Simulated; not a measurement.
# Si2O6C4, PBE: a self-consistent calculation at fixed positions

Program: an electronic-structure code (development build), plane waves with its own PAW datasets. The cell is a known structure type with other elements put in, then strained and with its atoms displaced. It was generated, and needn't be a real material.

## Input

Lengths are in Å, energies in eV and positions fractional. Keys for the starting density, mixing and convergence are left out.

```yaml
crystal:
  lattice:
    - [-0.00117, 5.319721, 0.002257]
    - [4.673141, -2.660889, -0.002105]
    - [0.000982, -0.001994, -4.70137]
  atoms:
    - { symbol: Si, position: [0.19826, 0.032937, 0.5235] }
    - { symbol: Si, position: [0.841312, 0.047695, 0.024111] }
    - { symbol: O, position: [0.145682, 0.00389, 0.147618] }
    - { symbol: O, position: [0.888757, 0.018166, 0.636778] }
    - { symbol: C, position: [0.54114, 0.362929, 0.970192] }
    - { symbol: C, position: [0.511384, 0.596569, 0.485589] }
    - { symbol: C, position: [0.188905, 0.653988, 0.005012] }
    - { symbol: C, position: [0.830389, 0.315413, 0.490556] }
    - { symbol: O, position: [0.471866, 0.31569, 0.579594] }
    - { symbol: O, position: [0.51651, 0.680039, 0.06052] }
    - { symbol: O, position: [0.109928, 0.685447, 0.565327] }
    - { symbol: O, position: [0.888144, 0.333562, 0.096176] }
kpoints:
  mp_grid: { grid: [4, 4, 4], shift: [0.0, 0.5, 0.5] }
magnetization:
  spin_polarized: false
scf:
  occupations: { method: fermi_dirac }
  lower_state_search: "off"
hamiltonian:
  pseudopotentials: { kind: paw }
  xc: pbe
basis:
  ecutwfc: 420
```

## Result

- Free energy: -5650.5829 eV per cell, -470.8819 eV per atom (its zero depends on the PAW datasets)
- Energy extrapolated to zero smearing: -5650.4818 eV per cell
- Valence electrons: 60
- k-points at the start of the run: 32
- Spin: not polarised

Electrons near each atom are the smooth valence density's integral over a sphere (radii in Å: Si 1.40, O 0.95, C 1.06). The spheres may overlap, only waves up to 11 Å⁻¹ are summed, and the values aren't ionic charges.

| Atom | Electrons |
|---|---|
| Si 1 | 6.65 |
| Si 2 | 5.84 |
| O 3 | 5.73 |
| O 4 | 5.79 |
| C 5 | 3.20 |
| C 6 | 3.51 |
| C 7 | 3.27 |
| C 8 | 3.21 |
| O 9 | 5.98 |
| O 10 | 5.61 |
| O 11 | 5.65 |
| O 12 | 5.90 |

Long-wave Fourier components of the smooth valence density, as its integral over the cell times exp(-iG·r), in electrons:

| h k l | d, Å | Re | Im |
|---|---|---|---|
| 0 0 1 | 4.701 | -0.63 | -0.55 |
| 0 1 0 | 4.673 | -1.74 | -2.20 |
| 1 -1 0 | 4.624 | 2.48 | -0.86 |
| 1 0 0 | 4.622 | 3.49 | -0.55 |
| 0 1 1 | 3.315 | -0.40 | 1.37 |
| 0 1 -1 | 3.313 | -0.84 | 1.14 |
| 1 -1 -1 | 3.298 | -1.84 | 3.33 |
| 1 0 -1 | 3.297 | 0.41 | 1.40 |
| 1 0 1 | 3.295 | -2.65 | -0.48 |
| 1 -1 1 | 3.295 | -1.06 | 6.15 |
| 1 -2 0 | 2.689 | 12.4 | -0.13 |
| 1 1 0 | 2.688 | 15.8 | -1.33 |
| 2 -1 0 | 2.660 | -17.7 | 0.41 |
| 0 0 2 | 2.351 | 13.4 | -18.1 |

This state isn't known to be the ground state.
